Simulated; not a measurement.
# Si4O7, RPBE: a self-consistent calculation at fixed positions

Program: an electronic-structure code (development build), plane waves with its own PAW datasets. The cell is a crystal's, with a point defect. It was generated, and needn't be a real material.

## Input

Lengths are in Å, energies in eV and positions fractional. Keys for the starting density, mixing and convergence are left out.

```yaml
crystal:
  lattice:
    - [0.078941, 5.203854, 0.024597]
    - [4.378299, -2.533559, 0.014294]
    - [-0.050265, -0.040266, -8.426981]
  atoms:
    - { symbol: Si, position: [0.684344, 0.348741, 0.81662] }
    - { symbol: Si, position: [0.329112, 0.660309, 0.310652] }
    - { symbol: Si, position: [0.675664, 0.352428, 0.176727] }
    - { symbol: Si, position: [0.334626, 0.678121, 0.677804] }
    - { symbol: O, position: [0.326924, 0.658269, 0.49588] }
    - { symbol: O, position: [0.534984, 0.009646, 0.760168] }
    - { symbol: O, position: [0.474941, 0.989977, 0.245097] }
    - { symbol: O, position: [0.509495, 0.507772, 0.764051] }
    - { symbol: O, position: [0.501342, 0.511134, 0.256156] }
    - { symbol: O, position: [0.962887, 0.475456, 0.253657] }
    - { symbol: O, position: [0.013976, 0.512971, 0.75175] }
kpoints:
  mp_grid: { grid: [4, 4, 2], shift: [0.0, 0.5, 0.0] }
magnetization:
  spin_polarized: false
scf:
  occupations: { method: methfessel_paxton, width: 0.0255 }
  lower_state_search: "off"
hamiltonian:
  pseudopotentials: { kind: paw }
  xc: rpbe
basis:
  ecutwfc: 420
```

## Result

- Free energy: -6548.3088 eV per cell, -595.3008 eV per atom (its zero depends on the PAW datasets)
- Energy extrapolated to zero smearing: -6548.3088 eV per cell
- Valence electrons: 58
- k-points at the start of the run: 16
- Spin: not polarised

Electrons near each atom are the smooth valence density's integral over a sphere (radii in Å: Si 1.40, O 0.95). The spheres may overlap, only waves up to 11 Å⁻¹ are summed, and the values aren't ionic charges.

| Atom | Electrons |
|---|---|
| Si 1 | 6.82 |
| Si 2 | 8.02 |
| Si 3 | 6.64 |
| Si 4 | 7.45 |
| O 5 | 6.10 |
| O 6 | 6.02 |
| O 7 | 5.98 |
| O 8 | 6.01 |
| O 9 | 6.09 |
| O 10 | 6.06 |
| O 11 | 6.02 |

Long-wave Fourier components of the smooth valence density, as its integral over the cell times exp(-iG·r), in electrons:

| h k l | d, Å | Re | Im |
|---|---|---|---|
| 0 0 1 | 8.426 | -4.78 | -0.24 |
| 1 0 0 | 4.543 | -17.1 | -2.93 |
| 1 -1 0 | 4.423 | -17.2 | 4.61 |
| 0 1 0 | 4.416 | -17.8 | 4.83 |
| 0 0 2 | 4.213 | -30.9 | 2.10 |
| 1 0 -1 | 4.023 | 2.40 | 6.88 |
| 1 0 1 | 3.976 | 0.80 | 7.51 |
| 0 1 -1 | 3.930 | 3.15 | -6.82 |
| 1 -1 -1 | 3.920 | 3.49 | -6.87 |
| 1 -1 1 | 3.913 | 1.11 | -6.93 |
| 0 1 1 | 3.893 | 2.49 | -6.43 |
| 1 0 -2 | 3.111 | 8.14 | -4.02 |
| 1 0 2 | 3.068 | 7.91 | -6.39 |
| 0 1 -2 | 3.066 | 7.88 | 4.63 |

This state isn't known to be the ground state.
